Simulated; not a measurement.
# W2Al2B2Ce4Bi2O4, PBE: a self-consistent calculation at fixed positions

Program: an electronic-structure code (development build), plane waves with its own PAW datasets. The cell is a stack of two films. It was generated, and needn't be a real material.

## Input

Lengths are in Å, energies in eV and positions fractional. Keys for the starting density, mixing and convergence are left out.

```yaml
crystal:
  lattice:
    - [7.54382, 0.077052, -0.167616]
    - [0.901269, -3.506703, -0.00119]
    - [-0.285443, -0.069661, 12.963731]
  atoms:
    - { symbol: W, position: [0.589082, 0.9853, 0.046391] }
    - { symbol: W, position: [0.247843, 0.273628, 0.167507] }
    - { symbol: Al, position: [0.812617, 0.398527, 0.144077] }
    - { symbol: Al, position: [0.024859, 0.863438, 0.058235] }
    - { symbol: B, position: [0.473909, 0.584261, 0.155631] }
    - { symbol: B, position: [0.352729, 0.574908, 0.059599] }
    - { symbol: Ce, position: [0.563353, 0.915536, 0.350057] }
    - { symbol: Ce, position: [0.72939, 0.812802, 0.695157] }
    - { symbol: Ce, position: [0.99739, 0.158198, 0.465586] }
    - { symbol: Ce, position: [0.154925, 0.104448, 0.796512] }
    - { symbol: Bi, position: [0.372234, 0.433137, 0.56364] }
    - { symbol: Bi, position: [0.515424, 0.460171, 0.91586] }
    - { symbol: O, position: [0.747548, 0.325397, 0.313257] }
    - { symbol: O, position: [0.879968, 0.292843, 0.642021] }
    - { symbol: O, position: [0.800213, 0.719479, 0.487506] }
    - { symbol: O, position: [0.969649, 0.781298, 0.830464] }
kpoints:
  mp_grid: { grid: [3, 5, 2], shift: [0.5, 0.0, 0.5] }
magnetization:
  spin_polarized: false
scf:
  occupations: { method: fermi_dirac }
  lower_state_search: "off"
hamiltonian:
  pseudopotentials: { kind: paw }
  xc: pbe
basis:
  ecutwfc: 420
```

## Result

- Free energy: -75525.7152 eV per cell, -4720.3572 eV per atom (its zero depends on the PAW datasets)
- Energy extrapolated to zero smearing: -75525.1844 eV per cell
- Valence electrons: 142
- k-points at the start of the run: 15
- Spin: not polarised

Electrons near each atom are the smooth valence density's integral over a sphere (radii in Å: W 1.40, Al 1.40, B 1.15, Ce 1.40, Bi 1.40, O 0.95). The spheres may overlap, only waves up to 11 Å⁻¹ are summed, and the values aren't ionic charges.

| Atom | Electrons |
|---|---|
| W 1 | 12.68 |
| W 2 | 12.31 |
| Al 3 | 2.09 |
| Al 4 | 2.02 |
| B 5 | 3.13 |
| B 6 | 3.36 |
| Ce 7 | 9.33 |
| Ce 8 | 9.44 |
| Ce 9 | 9.31 |
| Ce 10 | 9.41 |
| Bi 11 | 12.91 |
| Bi 12 | 13.36 |
| O 13 | 5.62 |
| O 14 | 5.69 |
| O 15 | 5.63 |
| O 16 | 5.65 |

Long-wave Fourier components of the smooth valence density, as its integral over the cell times exp(-iG·r), in electrons:

| h k l | d, Å | Re | Im |
|---|---|---|---|
| 0 0 1 | 12.954 | 0.06 | 4.39 |
| 1 0 0 | 7.320 | -17.3 | 7.04 |
| 1 0 -1 | 6.501 | -14.6 | -19.8 |
| 0 0 2 | 6.477 | 9.12 | -6.41 |
| 1 0 1 | 6.252 | -18.4 | 2.44 |
| 1 0 -2 | 4.964 | -3.77 | -0.37 |
| 1 0 2 | 4.745 | -22.8 | 4.20 |
| 0 0 3 | 4.318 | -8.52 | -2.88 |
| 1 0 -3 | 3.795 | -25.2 | 40.3 |
| 2 0 0 | 3.660 | 3.52 | 0.60 |
| 1 0 3 | 3.647 | -11.1 | 14.1 |
| 2 0 -1 | 3.565 | 15.4 | -26.6 |
| 0 1 0 | 3.516 | -1.94 | -11.4 |
| 1 1 0 | 3.514 | -6.46 | 4.48 |

This state isn't known to be the ground state.
